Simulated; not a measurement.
# Ir2Ge2Ba, r2SCAN +U: a self-consistent calculation at fixed positions

Program: an electronic-structure code (development build), plane waves with its own PAW datasets. The cell is a known structure type with other elements put in, then strained and with its atoms displaced. It was generated, and needn't be a real material.

## Input

Lengths are in Å, energies in eV and positions fractional. Keys for the starting density, mixing and convergence are left out.

```yaml
crystal:
  lattice:
    - [-0.084451, 4.215941, 0.024422]
    - [4.396306, -0.084451, 0.05969]
    - [2.069411, 2.030347, -6.153804]
  atoms:
    - { symbol: Ir, position: [0.731713, 0.218948, 0.500675] }
    - { symbol: Ir, position: [0.240455, 0.758348, 0.512539] }
    - { symbol: Ge, position: [0.363401, 0.405425, 0.240958] }
    - { symbol: Ge, position: [0.562717, 0.564867, 0.812218] }
    - { symbol: Ba, position: [0.985184, 0.0747, 0.995679] }
kpoints:
  mp_grid: { grid: [5, 4, 3], shift: [0.0, 0.0, 0.5] }
magnetization:
  spin_polarized: false
scf:
  occupations: { method: fermi_dirac }
  lower_state_search: "off"
hamiltonian:
  pseudopotentials: { kind: paw }
  xc: r2scan
  hubbard:
    projectors: all-electron-ortho-atomic
    sites: [{ species: Ir, l: d, u_eff: 3.05 }]
basis:
  ecutwfc: 500
```

## Result

- Free energy: -38463.1294 eV per cell, -7692.6259 eV per atom (its zero depends on the PAW datasets)
- Energy extrapolated to zero smearing: -38463.0755 eV per cell
- Valence electrons: 72
- k-points at the start of the run: 31
- Spin: not polarised

Electrons near each atom are the smooth valence density's integral over a sphere (radii in Å: Ir 1.40, Ge 1.40, Ba 1.40). The spheres may overlap, only waves up to 11 Å⁻¹ are summed, and the values aren't ionic charges.

| Atom | Electrons |
|---|---|
| Ir 1 | 15.76 |
| Ir 2 | 15.73 |
| Ge 3 | 12.92 |
| Ge 4 | 12.88 |
| Ba 5 | 7.43 |

Eigenvalues of the Hubbard occupation matrices (for one spin):

- Ir 1 5d: 0.70 0.81 0.82 0.86 0.92
- Ir 2 5d: 0.70 0.80 0.84 0.85 0.92

Long-wave Fourier components of the smooth valence density, as the integral over the cell of the density times exp(-iG·r), in electrons:

| h k l | d, Å | Re | Im |
|---|---|---|---|
| 0 0 1 | 6.194 | -17.0 | 0.52 |
| 0 1 0 | 4.177 | -11.7 | -4.12 |
| 0 1 1 | 4.104 | -14.0 | -1.39 |
| 1 0 0 | 4.004 | -13.0 | -3.69 |
| 1 0 1 | 3.974 | -9.81 | -0.41 |
| 1 -1 0 | 3.102 | 1.82 | 4.29 |
| 0 0 2 | 3.097 | 7.14 | 4.37 |
| 0 1 -1 | 3.051 | 6.42 | -0.52 |
| 1 1 1 | 2.982 | 2.30 | -0.44 |
| 0 1 2 | 2.967 | 17.8 | -4.08 |
| 1 0 -1 | 2.967 | 9.92 | 3.09 |
| 1 0 2 | 2.931 | 10.1 | -0.47 |
| 1 -1 1 | 2.786 | 27.2 | 0.96 |
| 1 -1 -1 | 2.762 | 22.3 | 3.04 |

This state isn't known to be the ground state.
